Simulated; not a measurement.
# GeO4Ca2, r2SCAN with spin-orbit coupling: a self-consistent calculation at fixed positions

Program: an electronic-structure code (development build), plane waves with its own PAW datasets. The cell matches entry 1527982 of the Crystallography Open Database, at 1.040 times its volume per atom.

## Input

Lengths are in Å, energies in eV and positions fractional. Keys for the starting density, mixing and convergence are left out.

```yaml
crystal:
  lattice:
    - [0.0, 3.748606, 0.0]
    - [3.748606, 0.0, 0.0]
    - [1.874303, 1.874303, -6.018032]
  atoms:
    - { symbol: Ge, position: [0.0, 0.0, 0.0] }
    - { symbol: O, position: [0.162, 0.162, 0.676] }
    - { symbol: O, position: [0.838, 0.838, 0.324] }
    - { symbol: O, position: [0.0, 0.5, 0.0] }
    - { symbol: O, position: [0.5, 0.0, 0.0] }
    - { symbol: Ca, position: [0.353, 0.353, 0.294] }
    - { symbol: Ca, position: [0.647, 0.647, 0.706] }
kpoints:
  mp_grid: { grid: [5, 5, 3], shift: [0.0, 0.0, 0.5] }
magnetization:
  noncollinear: true
  spin_orbit: true
scf:
  occupations: { method: fermi_dirac }
hamiltonian:
  pseudopotentials: { kind: paw_fr }
  xc: r2scan
basis:
  ecutwfc: 500
```

## Result

- Free energy: -10225.0080 eV per cell, -1460.7154 eV per atom (its zero depends on the PAW datasets)
- Energy extrapolated to zero smearing: -10225.0080 eV per cell
- Valence electrons: 58
- k-points at the start of the run: 24
- Spin: spinor wavefunctions, with every site's spin moment under 0.01 μB

Electrons near each atom are the smooth valence density's integral over a sphere (radii in Å: Ge 1.40, O 0.95, Ca 1.40). The spheres may overlap, only waves up to 11 Å⁻¹ are summed, and the values aren't ionic charges.

| Atom | Electrons |
|---|---|
| Ge 1 | 14.47 |
| O 2 | 5.71 |
| O 3 | 5.71 |
| O 4 | 5.85 |
| O 5 | 5.85 |
| Ca 6 | 8.47 |
| Ca 7 | 8.47 |

Long-wave Fourier components of the smooth valence density, as the integral over the cell of the density times exp(-iG·r), in electrons:

| h k l | d, Å | Re | Im |
|---|---|---|---|
| 0 0 1 | 6.018 | 14.0 | 0.00 |
| 0 1 0 | 3.579 | 7.85 | 0.00 |
| 0 1 1 | 3.579 | 7.85 | 0.00 |
| 1 0 0 | 3.579 | 7.85 | 0.00 |
| 1 0 1 | 3.579 | 7.85 | 0.00 |
| 0 0 2 | 3.009 | 3.49 | 0.00 |
| 0 1 -1 | 2.739 | 10.1 | 0.00 |
| 1 0 -1 | 2.739 | 10.1 | 0.00 |
| 0 1 2 | 2.739 | 10.1 | 0.00 |
| 1 0 2 | 2.739 | 10.1 | 0.00 |
| 1 1 1 | 2.651 | 18.9 | 0.00 |
| 1 -1 0 | 2.651 | 18.9 | 0.00 |
| 1 1 0 | 2.426 | -5.34 | 0.00 |
| 1 1 2 | 2.426 | -5.34 | 0.00 |

This state isn't known to be the ground state.
